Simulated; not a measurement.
# V4N4, PBE: a self-consistent calculation at fixed positions

Program: an electronic-structure code (development build), plane waves with its own PAW datasets. The cell is strained, with displaced atoms. It was generated, and needn't be a real material.

## Input

Lengths are in Å, energies in eV and positions fractional. Keys for the starting density, mixing and convergence are left out.

```yaml
crystal:
  lattice:
    - [-2.090236, 2.105917, 4.380231]
    - [2.001983, -1.907948, 4.23712]
    - [2.079125, 2.039948, 0.027429]
  atoms:
    - { symbol: V, position: [0.246812, 0.259877, 0.070394] }
    - { symbol: V, position: [0.280195, 0.724238, 0.499326] }
    - { symbol: V, position: [0.732042, 0.283149, 0.459532] }
    - { symbol: V, position: [0.761029, 0.750094, 0.076554] }
    - { symbol: "N", position: [0.045446, 0.978919, 0.986172] }
    - { symbol: "N", position: [0.985047, 0.491977, 0.501456] }
    - { symbol: "N", position: [0.483847, 0.03961, 0.485856] }
    - { symbol: "N", position: [0.494269, 0.474604, 0.057737] }
kpoints:
  mp_grid: { grid: [4, 4, 6], shift: [0.0, 0.0, 0.0] }
magnetization:
  spin_polarized: false
scf:
  occupations: { method: fermi_dirac }
  lower_state_search: "off"
hamiltonian:
  pseudopotentials: { kind: paw }
  xc: pbe
basis:
  ecutwfc: 420
```

## Result

- Free energy: -13191.2474 eV per cell, -1648.9059 eV per atom (its zero depends on the PAW datasets)
- Energy extrapolated to zero smearing: -13191.1382 eV per cell
- Valence electrons: 72
- k-points at the start of the run: 52
- Spin: not polarised

Electrons near each atom are the smooth valence density's integral over a sphere (radii in Å: V 1.40, N 1.02). The spheres may overlap, only waves up to 11 Å⁻¹ are summed, and the values aren't ionic charges.

| Atom | Electrons |
|---|---|
| V 1 | 13.56 |
| V 2 | 13.17 |
| V 3 | 13.43 |
| V 4 | 12.93 |
| N 5 | 4.95 |
| N 6 | 5.15 |
| N 7 | 5.10 |
| N 8 | 5.32 |

Long-wave Fourier components of the smooth valence density, as its integral over the cell times exp(-iG·r), in electrons:

| h k l | d, Å | Re | Im |
|---|---|---|---|
| 1 0 0 | 4.878 | -2.43 | -1.31 |
| 0 1 0 | 4.664 | -4.65 | -1.26 |
| 1 1 0 | 4.304 | -0.02 | 0.05 |
| 0 0 1 | 2.912 | -1.71 | -10.6 |
| 1 -1 0 | 2.863 | 0.79 | -2.75 |
| 2 1 0 | 2.617 | -2.77 | -2.60 |
| 1 2 0 | 2.517 | -2.58 | 0.88 |
| 1 0 -1 | 2.507 | 0.75 | -2.40 |
| 0 1 1 | 2.500 | 0.75 | 2.01 |
| 1 0 1 | 2.494 | 4.83 | 0.60 |
| 0 1 -1 | 2.441 | 4.18 | -1.17 |
| 2 0 0 | 2.439 | -16.8 | 1.49 |
| 1 1 1 | 2.433 | -15.1 | 5.63 |
| 1 1 -1 | 2.391 | -15.8 | -2.29 |

This state isn't known to be the ground state.
